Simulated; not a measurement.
# Sr2Fe2O4TlSb, LDA: a self-consistent calculation at fixed positions

Program: an electronic-structure code (development build), plane waves with its own PAW datasets. The cell is a stack of two films. It was generated, and needn't be a real material.

## Input

Lengths are in Å, energies in eV and positions fractional. Keys for the starting density, mixing and convergence are left out.

```yaml
crystal:
  lattice:
    - [3.679118, -0.035076, 0.131802]
    - [-0.053096, 5.750248, 0.157743]
    - [0.321408, 0.254116, 8.792532]
  atoms:
    - { symbol: Sr, position: [0.582883, 0.133264, 0.07364] }
    - { symbol: Sr, position: [0.620763, 0.648662, 0.380566] }
    - { symbol: Fe, position: [0.113389, 0.629776, 0.071387] }
    - { symbol: Fe, position: [0.141739, 0.138743, 0.380949] }
    - { symbol: O, position: [0.112032, 0.899393, 0.226545] }
    - { symbol: O, position: [0.11708, 0.378812, 0.53578] }
    - { symbol: O, position: [0.117911, 0.378283, 0.222696] }
    - { symbol: O, position: [0.123997, 0.881995, 0.527297] }
    - { symbol: Tl, position: [0.120713, 0.189391, 0.810757] }
    - { symbol: Sb, position: [0.620415, 0.68704, 0.815938] }
kpoints:
  mp_grid: { grid: [5, 3, 2], shift: [0.0, 0.5, 0.5] }
magnetization:
  spin_polarized: false
scf:
  occupations: { method: fermi_dirac, width: 0.0116 }
  lower_state_search: "off"
hamiltonian:
  pseudopotentials: { kind: paw }
  xc: lda
basis:
  ecutwfc: 420
```

## Result

- Free energy: -35431.0451 eV per cell, -3543.1045 eV per atom (its zero depends on the PAW datasets)
- Energy extrapolated to zero smearing: -35431.0396 eV per cell
- Valence electrons: 104
- k-points at the start of the run: 15
- Spin: not polarised

Electrons near each atom are the smooth valence density's integral over a sphere (radii in Å: Sr 1.40, Fe 1.40, O 0.95, Tl 1.40, Sb 1.40). The spheres may overlap, only waves up to 11 Å⁻¹ are summed, and the values aren't ionic charges.

| Atom | Electrons |
|---|---|
| Sr 1 | 8.17 |
| Sr 2 | 8.04 |
| Fe 3 | 15.57 |
| Fe 4 | 16.08 |
| O 5 | 5.58 |
| O 6 | 5.44 |
| O 7 | 5.60 |
| O 8 | 5.46 |
| Tl 9 | 11.26 |
| Sb 10 | 12.92 |

Long-wave Fourier components of the smooth valence density, as its integral over the cell times exp(-iG·r), in electrons:

| h k l | d, Å | Re | Im |
|---|---|---|---|
| 0 0 1 | 8.765 | 4.38 | -12.4 |
| 0 1 0 | 5.742 | -0.42 | 1.15 |
| 0 1 1 | 4.935 | -11.4 | 6.22 |
| 0 1 -1 | 4.682 | -5.30 | 11.5 |
| 0 0 2 | 4.382 | -0.63 | 11.6 |
| 1 0 0 | 3.671 | 21.4 | -23.2 |
| 0 1 2 | 3.584 | 3.80 | 10.3 |
| 1 0 1 | 3.478 | -17.4 | -5.85 |
| 0 1 -2 | 3.391 | -9.03 | -5.44 |
| 1 0 -1 | 3.301 | 7.22 | 16.7 |
| 1 -1 0 | 3.124 | 15.6 | 4.70 |
| 1 1 0 | 3.063 | -9.97 | -15.4 |
| 1 1 1 | 2.978 | 7.63 | 17.1 |
| 1 -1 1 | 2.972 | -26.5 | 8.32 |

This state isn't known to be the ground state.
